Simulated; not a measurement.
# FeSnCu2S4, r2SCAN: a self-consistent calculation at fixed positions

Program: an electronic-structure code (development build), plane waves with its own PAW datasets. The cell is strained, with displaced atoms. It was generated, and needn't be a real material.

## Input

Lengths are in Å, energies in eV and positions fractional. Keys for the starting density, mixing and convergence are left out.

```yaml
crystal:
  lattice:
    - [-0.010045, 5.545107, -0.026312]
    - [5.529333, -0.010045, 0.024737]
    - [2.735348, 2.793373, -5.465288]
  atoms:
    - { symbol: Fe, position: [0.000708, 0.990793, 0.000238] }
    - { symbol: Sn, position: [0.493831, 0.497589, 0.000965] }
    - { symbol: Cu, position: [0.241333, 0.745432, 0.506697] }
    - { symbol: Cu, position: [0.747964, 0.253205, 0.496455] }
    - { symbol: S, position: [0.383751, 0.384293, 0.73355] }
    - { symbol: S, position: [0.618852, 0.122355, 0.263151] }
    - { symbol: S, position: [0.886446, 0.896562, 0.732901] }
    - { symbol: S, position: [0.111641, 0.618052, 0.269881] }
kpoints:
  mp_grid: { grid: [4, 4, 4], shift: [0.5, 0.5, 0.5] }
magnetization:
  spin_polarized: false
scf:
  occupations: { method: methfessel_paxton, width: 0.0426 }
  lower_state_search: "off"
hamiltonian:
  pseudopotentials: { kind: paw }
  xc: r2scan
basis:
  ecutwfc: 500
```

## Result

- Free energy: -27411.2240 eV per cell, -3426.4030 eV per atom (its zero depends on the PAW datasets)
- Energy extrapolated to zero smearing: -27411.2238 eV per cell
- Valence electrons: 92
- k-points at the start of the run: 32
- Spin: not polarised

Electrons near each atom are the smooth valence density's integral over a sphere (radii in Å: Fe 1.40, Sn 1.40, Cu 1.40, S 1.32). The spheres may overlap, only waves up to 11 Å⁻¹ are summed, and the values aren't ionic charges.

| Atom | Electrons |
|---|---|
| Fe 1 | 15.30 |
| Sn 2 | 12.29 |
| Cu 3 | 18.61 |
| Cu 4 | 18.68 |
| S 5 | 5.41 |
| S 6 | 5.39 |
| S 7 | 5.39 |
| S 8 | 5.43 |

Long-wave Fourier components of the smooth valence density, as the integral over the cell of the density times exp(-iG·r), in electrons:

| h k l | d, Å | Re | Im |
|---|---|---|---|
| 0 0 1 | 5.464 | -11.0 | 0.27 |
| 1 0 1 | 4.964 | 3.35 | -0.34 |
| 0 1 0 | 4.951 | 2.20 | 0.23 |
| 1 0 0 | 4.926 | 3.84 | -0.35 |
| 0 1 1 | 4.916 | 2.93 | 0.84 |
| 1 -1 0 | 3.922 | -9.63 | -1.43 |
| 1 1 1 | 3.908 | -9.56 | 0.54 |
| 1 -1 1 | 3.206 | 49.8 | 11.6 |
| 1 1 2 | 3.179 | 49.7 | -10.0 |
| 1 1 0 | 3.178 | 50.4 | 13.6 |
| 1 -1 -1 | 3.167 | 50.3 | -10.7 |
| 1 0 2 | 3.058 | 2.11 | -0.18 |
| 0 1 -1 | 3.054 | 4.93 | 0.23 |
| 1 0 -1 | 3.031 | 1.61 | -0.37 |

This state isn't known to be the ground state. Spin polarisation was switched off, and a magnetic state may lie much lower.
